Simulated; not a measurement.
# Sn4Ga2Nb10, PBE: a self-consistent calculation at fixed positions

Program: an electronic-structure code (development build), plane waves with its own PAW datasets. The cell is strained, with displaced atoms. It was generated, and needn't be a real material.

## Input

Lengths are in Å, energies in eV and positions fractional. Keys for the starting density, mixing and convergence are left out.

```yaml
crystal:
  lattice:
    - [-0.025943, -0.083245, 5.213413]
    - [5.33038, -5.13604, 2.665292]
    - [5.378959, 5.158675, -2.718341]
  atoms:
    - { symbol: Sn, position: [0.654551, 0.506646, 0.844302] }
    - { symbol: Sn, position: [0.166438, 0.161548, 0.508475] }
    - { symbol: Sn, position: [0.355382, 0.488873, 0.174197] }
    - { symbol: Sn, position: [0.845104, 0.842982, 0.508252] }
    - { symbol: Ga, position: [0.239947, 0.000685, 0.999289] }
    - { symbol: Ga, position: [0.773774, 0.99629, 0.008292] }
    - { symbol: Nb, position: [0.739403, 0.497698, 0.491024] }
    - { symbol: Nb, position: [0.257956, 0.502557, 0.508793] }
    - { symbol: Nb, position: [0.188685, 0.86181, 0.272479] }
    - { symbol: Nb, position: [0.088272, 0.71256, 0.856887] }
    - { symbol: Nb, position: [0.7865, 0.144702, 0.715668] }
    - { symbol: Nb, position: [0.938824, 0.318162, 0.159531] }
    - { symbol: Nb, position: [0.290288, 0.290685, 0.851034] }
    - { symbol: Nb, position: [0.420592, 0.856511, 0.702596] }
    - { symbol: Nb, position: [0.727361, 0.712384, 0.148884] }
    - { symbol: Nb, position: [0.584707, 0.150574, 0.305619] }
kpoints:
  mp_grid: { grid: [4, 3, 3], shift: [0.0, 0.5, 0.0] }
magnetization:
  spin_polarized: false
scf:
  occupations: { method: fermi_dirac }
  lower_state_search: "off"
hamiltonian:
  pseudopotentials: { kind: paw }
  xc: pbe
basis:
  ecutwfc: 420
```

## Result

- Free energy: -77187.5106 eV per cell, -4824.2194 eV per atom (its zero depends on the PAW datasets)
- Energy extrapolated to zero smearing: -77187.3419 eV per cell
- Valence electrons: 212
- k-points at the start of the run: 19
- Spin: not polarised

Electrons near each atom are the smooth valence density's integral over a sphere (radii in Å: Sn 1.40, Ga 1.40, Nb 1.40). The spheres may overlap, only waves up to 11 Å⁻¹ are summed, and the values aren't ionic charges.

| Atom | Electrons |
|---|---|
| Sn 1 | 12.72 |
| Sn 2 | 12.74 |
| Sn 3 | 12.78 |
| Sn 4 | 12.72 |
| Ga 5 | 12.59 |
| Ga 6 | 12.67 |
| Nb 7 | 11.57 |
| Nb 8 | 11.56 |
| Nb 9 | 11.43 |
| Nb 10 | 11.38 |
| Nb 11 | 11.40 |
| Nb 12 | 11.39 |
| Nb 13 | 11.32 |
| Nb 14 | 11.37 |
| Nb 15 | 11.39 |
| Nb 16 | 11.38 |

Long-wave Fourier components of the smooth valence density, as its integral over the cell times exp(-iG·r), in electrons:

| h k l | d, Å | Re | Im |
|---|---|---|---|
| 0 0 1 | 7.404 | 4.44 | -0.67 |
| 0 1 0 | 7.374 | 4.91 | -0.12 |
| 0 1 1 | 5.354 | 5.81 | 5.10 |
| 0 1 -1 | 5.104 | 6.99 | 0.23 |
| 1 0 -1 | 4.704 | -2.47 | 1.59 |
| 1 1 -1 | 4.704 | 0.34 | -2.12 |
| 1 1 0 | 4.668 | 6.71 | 2.02 |
| 1 0 0 | 4.581 | 2.35 | -0.64 |
| 0 0 2 | 3.702 | 7.32 | -1.82 |
| 0 2 0 | 3.687 | 12.3 | 4.31 |
| 1 0 -2 | 3.553 | 10.6 | 3.44 |
| 1 2 0 | 3.515 | -7.12 | 4.60 |
| 1 1 -2 | 3.514 | -5.93 | -3.71 |
| 1 -1 -1 | 3.493 | -3.12 | -0.92 |

This state isn't known to be the ground state.
